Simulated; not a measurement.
# AuAgZn2, r2SCAN: a self-consistent calculation at fixed positions

Program: an electronic-structure code (development build), plane waves with its own PAW datasets. The cell is a crystal's, with a point defect. It was generated, and needn't be a real material.

## Input

Lengths are in Å, energies in eV and positions fractional. Keys for the starting density, mixing and convergence are left out.

```yaml
crystal:
  lattice:
    - [6.214513, -0.002428, -0.031787]
    - [-0.001214, 3.077963, 0.025559]
    - [-0.015894, 0.025559, 3.124037]
  atoms:
    - { symbol: Au, position: [0.973928, 0.013833, 0.009036] }
    - { symbol: Ag, position: [0.503396, 0.994047, 0.91664] }
    - { symbol: Zn, position: [0.249671, 0.429594, 0.50255] }
    - { symbol: Zn, position: [0.74072, 0.463616, 0.495795] }
kpoints:
  mp_grid: { grid: [3, 6, 6], shift: [0.5, 0.5, 0.5] }
magnetization:
  spin_polarized: false
scf:
  occupations: { method: fermi_dirac }
  lower_state_search: "off"
hamiltonian:
  pseudopotentials: { kind: paw }
  xc: r2scan
basis:
  ecutwfc: 500
```

## Result

- Free energy: -27419.0317 eV per cell, -6854.7579 eV per atom (its zero depends on the PAW datasets)
- Energy extrapolated to zero smearing: -27419.0235 eV per cell
- Valence electrons: 62
- k-points at the start of the run: 54
- Spin: not polarised

Electrons near each atom are the smooth valence density's integral over a sphere (radii in Å: Au 1.40, Ag 1.40, Zn 1.40). The spheres may overlap, only waves up to 11 Å⁻¹ are summed, and the values aren't ionic charges.

| Atom | Electrons |
|---|---|
| Au 1 | 18.02 |
| Ag 2 | 18.31 |
| Zn 3 | 11.42 |
| Zn 4 | 11.62 |

Long-wave Fourier components of the smooth valence density, as the integral over the cell of the density times exp(-iG·r), in electrons:

| h k l | d, Å | Re | Im |
|---|---|---|---|
| 1 0 0 | 6.214 | -1.10 | 3.09 |
| 0 0 1 | 3.124 | 6.12 | 5.75 |
| 2 0 0 | 3.107 | 7.24 | 2.32 |
| 0 1 0 | 3.078 | 8.75 | -6.22 |
| 1 0 -1 | 2.802 | 0.63 | 8.66 |
| 1 0 1 | 2.780 | 1.25 | -4.58 |
| 1 -1 0 | 2.759 | 0.77 | 2.73 |
| 1 1 0 | 2.757 | -2.19 | 0.18 |
| 2 0 -1 | 2.214 | 29.4 | -1.23 |
| 0 1 1 | 2.211 | 29.1 | 8.45 |
| 2 0 1 | 2.192 | 29.8 | 7.40 |
| 2 -1 0 | 2.187 | 29.7 | -1.16 |
| 2 1 0 | 2.186 | 29.8 | 7.15 |
| 0 1 -1 | 2.175 | 29.0 | -0.18 |

This state isn't known to be the ground state.
